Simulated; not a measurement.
# P2K3Pd, a composed functional: a self-consistent calculation at fixed positions

Program: an electronic-structure code (development build), plane waves with its own PAW datasets. The system is an isolated atom, molecule or cluster in a periodic box.

## Input

Lengths are in Å, energies in eV and positions fractional. Keys for the starting density, mixing and convergence are left out.

```yaml
crystal:
  lattice:
    - [14.013935, 0.0, 0.0]
    - [0.0, 16.258159, 0.0]
    - [0.0, 0.0, 14.550078]
  atoms:
    - { symbol: P, position: [0.613132675, 0.494739604, 0.462596526] }
    - { symbol: K, position: [0.551215452, 0.524561167, 0.623181157] }
    - { symbol: P, position: [0.379097104, 0.51394375, 0.634871908] }
    - { symbol: K, position: [0.450458872, 0.673232249, 0.476839516] }
    - { symbol: K, position: [0.491860503, 0.326767751, 0.582835931] }
    - { symbol: Pd, position: [0.620902896, 0.376663754, 0.365128092], spin: 1 }
kpoints:
  mp_grid: { grid: [1, 1, 1], shift: [0.0, 0.0, 0.0] }
magnetization:
  spin_polarized: true
scf:
  occupations: { method: gaussian, width: 0.0675 }
hamiltonian:
  pseudopotentials: { kind: paw }
  xc: { exchange: b88, correlation: lda }
basis:
  ecutwfc: 420
```

## Result

- Free energy: -13275.3369 eV per cell, -2212.5562 eV per atom (its zero depends on the PAW datasets)
- Energy extrapolated to zero smearing: -13275.3369 eV per cell
- Valence electrons: 55
- k-points at the start of the run: 1
- Spin: collinear
- Total spin moment of the cell: about 3.0 μB

Electrons near each atom are the smooth valence density's integral over a sphere (radii in Å: P 1.39, K 1.40, Pd 1.40). The spheres may overlap, only waves up to 11 Å⁻¹ are summed, and the values aren't ionic charges. The spin moments are the program's own, from other spheres that don't overlap.

| Atom | Electrons | Spin moment, μB |
|---|---|---|
| P 1 | 4.25 | 0.49 |
| K 2 | 8.11 | 0.09 |
| P 3 | 4.15 | 0.67 |
| K 4 | 7.79 | 0.00 |
| K 5 | 7.79 | 0.01 |
| Pd 6 | 17.07 | 0.30 |

Long-wave Fourier components of the smooth valence density, as its integral over the cell times exp(-iG·r), in electrons:

| h k l | d, Å | Re | Im |
|---|---|---|---|
| 0 1 0 | 16.258 | -39.7 | -11.0 |
| 0 0 1 | 14.550 | -41.9 | -1.79 |
| 1 0 0 | 14.014 | -44.7 | 11.6 |
| 0 1 1 | 10.842 | 23.6 | 6.01 |
| 0 1 -1 | 10.842 | 35.4 | 6.57 |
| 1 1 0 | 10.615 | 41.9 | -1.65 |
| 1 -1 0 | 10.615 | 21.4 | -17.3 |
| 1 0 1 | 10.094 | 45.0 | -8.56 |
| 1 0 -1 | 10.094 | 24.0 | -7.18 |
| 1 1 1 | 8.575 | -35.7 | -2.42 |
| 1 1 -1 | 8.575 | -26.5 | 7.50 |
| 1 -1 1 | 8.575 | -27.5 | 19.6 |
| 1 -1 -1 | 8.575 | -5.42 | 2.90 |
| 0 2 0 | 8.129 | 8.67 | 14.1 |

This state isn't known to be the ground state.
